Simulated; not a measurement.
# Cr2F4, a composed functional +U: a self-consistent calculation at fixed positions

Program: an electronic-structure code (development build), plane waves with its own PAW datasets. The cell matches entry 9009095 of the Crystallography Open Database, at 1.023 times its volume per atom.

## Input

Lengths are in Å, energies in eV and positions fractional. Keys for the starting density, mixing and convergence are left out.

```yaml
crystal:
  lattice:
    - [4.767441, 0.0, 0.0]
    - [0.0, 4.753336, 0.0]
    - [-0.399752, 0.0, 3.508552]
  atoms:
    - { symbol: Cr, position: [0.0, 0.0, 0.0], spin: 3.0 }
    - { symbol: Cr, position: [0.5, 0.5, 0.5], spin: -3.0 }
    - { symbol: F, position: [0.297, 0.297, 0.044] }
    - { symbol: F, position: [0.203, 0.797, 0.456] }
    - { symbol: F, position: [0.703, 0.703, 0.956] }
    - { symbol: F, position: [0.797, 0.203, 0.544] }
kpoints:
  mp_grid: { grid: [4, 4, 5], shift: [0.0, 0.5, 0.5] }
magnetization:
  spin_polarized: true
scf:
  occupations: { method: fermi_dirac, width: 0.052 }
hamiltonian:
  pseudopotentials: { kind: paw }
  xc:
    exchange: { pbe: { weight: 1.0, kappa: 0.491, mu: 0.2247 } }
    correlation: lyp
  hubbard:
    projectors: all-electron-ortho-atomic
    sites: [{ species: Cr, l: d, u_eff: 3.47 }]
basis:
  ecutwfc: 420
```

## Result

- Free energy: -9980.4209 eV per cell, -1663.4035 eV per atom (its zero depends on the PAW datasets)
- Energy extrapolated to zero smearing: -9980.4209 eV per cell
- Valence electrons: 56
- k-points at the start of the run: 40
- Spin: collinear
- Total spin moment of the cell: about 0.0 μB

Electrons near each atom are the smooth valence density's integral over a sphere (radii in Å: Cr 1.40, F 0.96). The spheres may overlap, only waves up to 11 Å⁻¹ are summed, and the values aren't ionic charges. The spin moments are the program's own, from other spheres that don't overlap.

| Atom | Electrons | Spin moment, μB |
|---|---|---|
| Cr 1 | 13.26 | 3.09 |
| Cr 2 | 13.26 | -3.09 |
| F 3 | 6.73 | -0.02 |
| F 4 | 6.73 | 0.02 |
| F 5 | 6.73 | -0.02 |
| F 6 | 6.73 | 0.02 |

Long-wave Fourier components of the smooth valence density, as its integral over the cell times exp(-iG·r), in electrons:

| h k l | d, Å | Re | Im |
|---|---|---|---|
| 1 1 0 | 3.355 | 21.8 | 0.00 |
| 1 -1 0 | 3.355 | 21.8 | 0.00 |
| 1 0 -1 | 2.986 | 18.1 | 0.00 |
| 0 1 1 | 2.823 | 12.0 | 0.00 |
| 0 1 -1 | 2.823 | 12.0 | 0.00 |
| 1 0 1 | 2.678 | 6.31 | 0.00 |
| 1 1 -1 | 2.528 | -18.8 | 0.00 |
| 1 -1 -1 | 2.528 | 18.8 | 0.00 |
| 0 2 0 | 2.377 | 0.31 | 0.00 |
| 2 0 0 | 2.368 | 0.30 | 0.00 |
| 1 1 1 | 2.333 | -14.9 | 0.00 |
| 1 -1 1 | 2.333 | 14.9 | 0.00 |
| 1 2 0 | 2.124 | 9.15 | 0.00 |
| 1 -2 0 | 2.124 | -9.15 | 0.00 |

This state isn't known to be the ground state.
